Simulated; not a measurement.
# AlPd, a composed functional: a self-consistent calculation at fixed positions

Program: an electronic-structure code (development build), plane waves with its own PAW datasets. The cell is a known structure type with other elements put in, then strained and with its atoms displaced. It was generated, and needn't be a real material.

## Input

Lengths are in Å, energies in eV and positions fractional. Keys for the starting density, mixing and convergence are left out.

```yaml
crystal:
  lattice:
    - [3.03624, -0.062182, -0.071412]
    - [-0.062182, 3.054741, 0.016124]
    - [-0.071412, 0.016124, 3.007707]
  atoms:
    - { symbol: Al, position: [0.035631, 0.937759, 0.951513] }
    - { symbol: Pd, position: [0.527297, 0.541259, 0.389946] }
kpoints:
  mp_grid: { grid: [6, 6, 6], shift: [0.5, 0.5, 0.5] }
magnetization:
  spin_polarized: false
scf:
  occupations: { method: fermi_dirac }
  lower_state_search: "off"
hamiltonian:
  pseudopotentials: { kind: paw }
  xc:
    exchange: { pbe: { weight: 1.0, kappa: 1.162, mu: 0.1521 } }
    correlation: { pbe: { weight: 1.0, beta: 0.0875 } }
basis:
  ecutwfc: 420
```

## Result

- Free energy: -7444.6517 eV per cell, -3722.3259 eV per atom (its zero depends on the PAW datasets)
- Energy extrapolated to zero smearing: -7444.6418 eV per cell
- Valence electrons: 21
- k-points at the start of the run: 108
- Spin: not polarised

Electrons near each atom are the smooth valence density's integral over a sphere (radii in Å: Al 1.40, Pd 1.40). The spheres may overlap, only waves up to 11 Å⁻¹ are summed, and the values aren't ionic charges.

| Atom | Electrons |
|---|---|
| Al 1 | 2.58 |
| Pd 2 | 17.64 |

Long-wave Fourier components of the smooth valence density, as its integral over the cell times exp(-iG·r), in electrons:

| h k l | d, Å | Re | Im |
|---|---|---|---|
| 0 1 0 | 3.053 | -10.9 | 3.31 |
| 1 0 0 | 3.032 | -11.1 | 1.89 |
| 0 0 1 | 3.005 | -8.48 | -7.33 |
| 1 -1 0 | 2.196 | 8.28 | 0.77 |
| 1 0 -1 | 2.186 | 5.36 | -6.29 |
| 0 1 1 | 2.151 | 7.35 | 3.37 |
| 0 1 -1 | 2.132 | 4.55 | -6.53 |
| 1 1 0 | 2.109 | 7.08 | -3.32 |
| 1 0 1 | 2.086 | 6.64 | 3.86 |
| 1 -1 -1 | 1.808 | -5.24 | 3.66 |
| 1 1 -1 | 1.748 | -2.70 | 5.32 |
| 1 -1 1 | 1.740 | -4.30 | -4.04 |
| 1 1 1 | 1.705 | -5.56 | -1.52 |
| 0 2 0 | 1.526 | 3.71 | -2.26 |

This state isn't known to be the ground state.
